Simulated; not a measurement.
# Tl2Pr4, r2SCAN: a self-consistent calculation at fixed positions

Program: an electronic-structure code (development build), plane waves with its own PAW datasets. The cell is a known structure type with other elements put in, at an estimated volume. It was generated, and needn't be a real material.

## Input

Lengths are in Å, energies in eV and positions fractional. Keys for the starting density, mixing and convergence are left out.

```yaml
crystal:
  lattice:
    - [5.57441572, 0.0, 0.0]
    - [-2.78720837, 4.82758699, 0.0]
    - [0.0, 0.0, 6.93909868]
  atoms:
    - { symbol: Tl, position: [0.3333, 0.6667, 0.25] }
    - { symbol: Tl, position: [0.6666, 0.3333, 0.75] }
    - { symbol: Pr, position: [0.3333, 0.6667, 0.75] }
    - { symbol: Pr, position: [0.6666, 0.3333, 0.25] }
    - { symbol: Pr, position: [0.0, 0.0, 0.0] }
    - { symbol: Pr, position: [0.0, 0.0, 0.5] }
kpoints:
  mp_grid: { grid: [4, 4, 3], shift: [0.0, 0.0, 0.5] }
magnetization:
  spin_polarized: false
scf:
  occupations: { method: fermi_dirac, width: 0.0544 }
hamiltonian:
  pseudopotentials: { kind: paw }
  xc: r2scan
basis:
  ecutwfc: 500
```

## Result

- Free energy: -50708.2417 eV per cell, -8451.3736 eV per atom (its zero depends on the PAW datasets)
- Energy extrapolated to zero smearing: -50708.0539 eV per cell
- Valence electrons: 78
- k-points at the start of the run: 26 (the crystal's symmetry wasn't imposed)
- Spin: not polarised

Electrons near each atom are the smooth valence density's integral over a sphere (radii in Å: Tl 1.40, Pr 1.40). The spheres may overlap, only waves up to 11 Å⁻¹ are summed, and the values aren't ionic charges.

| Atom | Electrons |
|---|---|
| Tl 1 | 11.43 |
| Tl 2 | 11.43 |
| Pr 3 | 10.41 |
| Pr 4 | 10.41 |
| Pr 5 | 10.41 |
| Pr 6 | 10.41 |

Long-wave Fourier components of the smooth valence density, as its integral over the cell times exp(-iG·r), in electrons:

| h k l | d, Å | Re | Im |
|---|---|---|---|
| 0 1 0 | 4.828 | -1.03 | 0.00 |
| 1 -1 0 | 4.828 | -1.04 | -0.01 |
| 1 0 0 | 4.828 | -1.04 | -0.01 |
| 0 1 1 | 3.963 | 2.22 | 0.00 |
| 0 1 -1 | 3.963 | -2.22 | 0.00 |
| 1 -1 1 | 3.963 | 2.22 | 0.00 |
| 1 -1 -1 | 3.963 | -2.22 | 0.00 |
| 1 0 1 | 3.963 | -2.22 | 0.00 |
| 1 0 -1 | 3.963 | 2.22 | 0.00 |
| 0 0 2 | 3.470 | -16.3 | 0.00 |
| 0 1 2 | 2.817 | 21.4 | 0.00 |
| 0 1 -2 | 2.817 | 21.4 | 0.00 |
| 1 -1 2 | 2.817 | 21.4 | 0.00 |
| 1 -1 -2 | 2.817 | 21.4 | 0.00 |

This state isn't known to be the ground state.
